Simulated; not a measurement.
# Tm2As4Cu2, r2SCAN: a self-consistent calculation at fixed positions

Program: an electronic-structure code (development build), plane waves with its own PAW datasets. The cell is a slab in vacuum. It was generated, and needn't be a real material.

## Input

Lengths are in Å, energies in eV and positions fractional. Keys for the starting density, mixing and convergence are left out.

```yaml
crystal:
  lattice:
    - [3.89705, 0.0, 0.0]
    - [0.583703, -9.913087, 0.0]
    - [0.0, 0.0, 12.547471]
  atoms:
    - { symbol: Tm, position: [0.264531, 0.239803, 0.229159] }
    - { symbol: Tm, position: [0.758787, 0.755249, 0.080731] }
    - { symbol: As, position: [0.721398, 0.011952, 0.227229] }
    - { symbol: As, position: [0.275092, 0.012495, 0.078595] }
    - { symbol: As, position: [0.741154, 0.34408, 0.080102] }
    - { symbol: As, position: [0.243343, 0.668031, 0.232937] }
    - { symbol: Cu, position: [0.749365, 0.499016, 0.23847] }
    - { symbol: Cu, position: [0.257542, 0.51586, 0.077933] }
kpoints:
  mp_grid: { grid: [5, 2, 1], shift: [0.0, 0.0, 0.0] }
magnetization:
  spin_polarized: false
scf:
  occupations: { method: fermi_dirac }
  lower_state_search: standard
hamiltonian:
  pseudopotentials: { kind: paw }
  xc: r2scan
basis:
  ecutwfc: 500
```

## Result

- Free energy: -58565.3479 eV per cell, -7320.6685 eV per atom (its zero depends on the PAW datasets)
- Energy extrapolated to zero smearing: -58565.0284 eV per cell
- Valence electrons: 144
- k-points at the start of the run: 6
- Spin: not polarised

Electrons near each atom are the smooth valence density's integral over a sphere (radii in Å: Tm 1.40, As 1.40, Cu 1.40). The spheres may overlap, only waves up to 11 Å⁻¹ are summed, and the values aren't ionic charges.

| Atom | Electrons |
|---|---|
| Tm 1 | 20.86 |
| Tm 2 | 20.84 |
| As 3 | 13.96 |
| As 4 | 13.89 |
| As 5 | 14.01 |
| As 6 | 14.04 |
| Cu 7 | 18.40 |
| Cu 8 | 18.45 |

Long-wave Fourier components of the smooth valence density, as the integral over the cell of the density times exp(-iG·r), in electrons:

| h k l | d, Å | Re | Im |
|---|---|---|---|
| 0 0 1 | 12.547 | 69.6 | -103 |
| 0 1 0 | 9.913 | -21.2 | 0.13 |
| 0 1 1 | 7.778 | -14.6 | 22.2 |
| 0 1 -1 | 7.778 | -4.96 | -8.00 |
| 0 0 2 | 6.274 | -28.3 | -69.8 |
| 0 1 2 | 5.301 | 8.89 | 22.9 |
| 0 1 -2 | 5.301 | -1.50 | 5.07 |
| 0 2 0 | 4.957 | 8.97 | -7.40 |
| 0 2 1 | 4.610 | -6.60 | -1.00 |
| 0 2 -1 | 4.610 | 15.4 | 10.7 |
| 0 0 3 | 4.183 | -15.4 | -3.35 |
| 1 0 0 | 3.890 | -5.57 | 0.00 |
| 0 2 2 | 3.889 | 2.23 | 13.9 |
| 0 2 -2 | 3.889 | -3.23 | 20.1 |

This state isn't known to be the ground state. Spin polarisation was switched off, and a magnetic state may lie much lower.
